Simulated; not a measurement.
# NiF6Pt, r2SCAN +U: a self-consistent calculation at fixed positions

Program: an electronic-structure code (development build), plane waves with its own PAW datasets. The cell is strained, with displaced atoms. It was generated, and needn't be a real material.

## Input

Lengths are in Å, energies in eV and positions fractional. Keys for the starting density, mixing and convergence are left out.

```yaml
crystal:
  lattice:
    - [4.842274, -0.17296, 0.03624]
    - [-2.570925, 4.132938, 0.053905]
    - [-2.437546, 1.512225, 4.532566]
  atoms:
    - { symbol: Ni, position: [0.501943, 0.491894, 0.489821] }
    - { symbol: F, position: [0.221489, 0.120225, 0.722226] }
    - { symbol: F, position: [0.870459, 0.357459, 0.747652] }
    - { symbol: F, position: [0.596492, 0.751402, 0.743252] }
    - { symbol: F, position: [0.809031, 0.903522, 0.239539] }
    - { symbol: F, position: [0.099202, 0.617818, 0.253482] }
    - { symbol: F, position: [0.397877, 0.233742, 0.284817] }
    - { symbol: Pt, position: [0.994963, 0.989915, 0.013245] }
kpoints:
  mp_grid: { grid: [5, 5, 4], shift: [0.5, 0.5, 0.0] }
magnetization:
  spin_polarized: true
scf:
  occupations: { method: fermi_dirac }
hamiltonian:
  pseudopotentials: { kind: paw }
  xc: r2scan
  hubbard:
    projectors: all-electron-ortho-atomic
    sites: [{ species: Ni, l: d, u: 6.87, j: 0.59 }]
basis:
  ecutwfc: 500
```

## Result

- Free energy: -23233.8392 eV per cell, -2904.2299 eV per atom (its zero depends on the PAW datasets)
- Energy extrapolated to zero smearing: -23233.8392 eV per cell
- Valence electrons: 78
- k-points at the start of the run: 51
- Spin: collinear
- Total spin moment of the cell: about 2.0 μB

Electrons near each atom are the smooth valence density's integral over a sphere (radii in Å: Ni 1.38, F 0.96, Pt 1.40). The spheres may overlap, only waves up to 11 Å⁻¹ are summed, and the values aren't ionic charges. The spin moments are the program's own, from other spheres that don't overlap.

| Atom | Electrons | Spin moment, μB |
|---|---|---|
| Ni 1 | 18.28 | 1.71 |
| F 2 | 6.85 | 0.02 |
| F 3 | 6.84 | 0.02 |
| F 4 | 6.76 | 0.02 |
| F 5 | 7.18 | 0.02 |
| F 6 | 6.85 | 0.02 |
| F 7 | 6.83 | 0.02 |
| Pt 8 | 18.91 | 0.02 |

Eigenvalues of the Hubbard occupation matrices (spin up; spin down):

- Ni 1 3d: 0.99 0.99 1.00 1.00 1.00; 0.07 0.09 1.00 1.00 1.00

Long-wave Fourier components of the smooth valence density, as its integral over the cell times exp(-iG·r), in electrons:

| h k l | d, Å | Re | Im |
|---|---|---|---|
| 0 0 1 | 4.524 | -4.17 | -1.94 |
| 1 -1 -1 | 4.092 | 1.53 | 4.17 |
| 1 0 0 | 3.887 | 0.51 | 0.88 |
| 0 1 0 | 3.832 | -0.28 | -1.33 |
| 1 -1 0 | 3.618 | 30.7 | -1.95 |
| 0 1 1 | 3.525 | 29.9 | 2.89 |
| 1 0 -1 | 3.411 | 29.8 | 4.24 |
| 1 -1 -2 | 2.666 | 17.1 | 0.00 |
| 1 0 1 | 2.634 | 19.9 | 0.14 |
| 0 1 -1 | 2.553 | 17.2 | 3.17 |
| 1 -2 -1 | 2.428 | 7.05 | -1.88 |
| 2 -1 -1 | 2.416 | 4.08 | 0.29 |
| 0 1 2 | 2.291 | -3.20 | -3.99 |
| 1 -1 1 | 2.289 | -7.74 | 0.47 |

This state isn't known to be the ground state.
